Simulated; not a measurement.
# As6Ni6Y2, r2SCAN: a self-consistent calculation at fixed positions

Program: an electronic-structure code (development build), plane waves with its own PAW datasets. The cell is a known structure type with other elements put in, at an estimated volume. It was generated, and needn't be a real material.

## Input

Lengths are in Å, energies in eV and positions fractional. Keys for the starting density, mixing and convergence are left out.

```yaml
crystal:
  lattice:
    - [0.0, 4.207332, 0.0]
    - [4.207332, 0.0, 0.0]
    - [2.103666, 2.103666, -13.005694]
  atoms:
    - { symbol: As, position: [0.0, 0.0, 0.0] }
    - { symbol: Ni, position: [0.5553, 0.0553, 0.8894] }
    - { symbol: Ni, position: [0.0553, 0.5553, 0.8894] }
    - { symbol: Ni, position: [0.4447, 0.9447, 0.1106] }
    - { symbol: Ni, position: [0.9447, 0.4447, 0.1106] }
    - { symbol: As, position: [0.75, 0.25, 0.5] }
    - { symbol: As, position: [0.25, 0.75, 0.5] }
    - { symbol: As, position: [0.1063, 0.1063, 0.7874] }
    - { symbol: As, position: [0.8937, 0.8937, 0.2126] }
    - { symbol: Ni, position: [0.1999, 0.1999, 0.6002] }
    - { symbol: Ni, position: [0.8001, 0.8001, 0.3998] }
    - { symbol: "Y", position: [0.3465, 0.3465, 0.307] }
    - { symbol: "Y", position: [0.6535, 0.6535, 0.693] }
    - { symbol: As, position: [0.5, 0.5, 0.0] }
kpoints:
  mp_grid: { grid: [4, 4, 2], shift: [0.5, 0.5, 0.5] }
magnetization:
  spin_polarized: false
scf:
  occupations: { method: fermi_dirac }
  lower_state_search: "off"
hamiltonian:
  pseudopotentials: { kind: paw }
  xc: r2scan
basis:
  ecutwfc: 500
```

## Result

- Free energy: -71985.4667 eV per cell, -5141.8191 eV per atom (its zero depends on the PAW datasets)
- Energy extrapolated to zero smearing: -71985.3290 eV per cell
- Valence electrons: 220
- k-points at the start of the run: 10
- Spin: not polarised

Electrons near each atom are the smooth valence density's integral over a sphere (radii in Å: As 1.40, Ni 1.38, Y 1.40). The spheres may overlap, only waves up to 11 Å⁻¹ are summed, and the values aren't ionic charges.

| Atom | Electrons |
|---|---|
| As 1 | 14.39 |
| Ni 2 | 17.79 |
| Ni 3 | 17.79 |
| Ni 4 | 17.79 |
| Ni 5 | 17.79 |
| As 6 | 14.25 |
| As 7 | 14.25 |
| As 8 | 14.34 |
| As 9 | 14.34 |
| Ni 10 | 17.89 |
| Ni 11 | 17.89 |
| Y 12 | 8.69 |
| Y 13 | 8.69 |
| As 14 | 14.33 |

Long-wave Fourier components of the smooth valence density, as its integral over the cell times exp(-iG·r), in electrons:

| h k l | d, Å | Re | Im |
|---|---|---|---|
| 0 0 1 | 13.006 | 25.3 | 0.00 |
| 0 0 2 | 6.503 | 38.9 | 0.00 |
| 0 0 3 | 4.335 | -24.0 | 0.00 |
| 0 1 0 | 4.153 | 20.3 | 0.00 |
| 0 1 1 | 4.153 | 20.3 | 0.00 |
| 1 0 0 | 4.153 | 20.3 | 0.00 |
| 1 0 1 | 4.153 | 20.3 | 0.00 |
| 0 1 2 | 3.785 | -21.4 | 0.00 |
| 0 1 -1 | 3.785 | -21.4 | 0.00 |
| 1 0 2 | 3.785 | -21.4 | 0.00 |
| 1 0 -1 | 3.785 | -21.4 | 0.00 |
| 0 1 3 | 3.271 | 6.40 | 0.00 |
| 0 1 -2 | 3.271 | 6.40 | 0.00 |
| 1 0 3 | 3.271 | 6.40 | 0.00 |

This state isn't known to be the ground state.
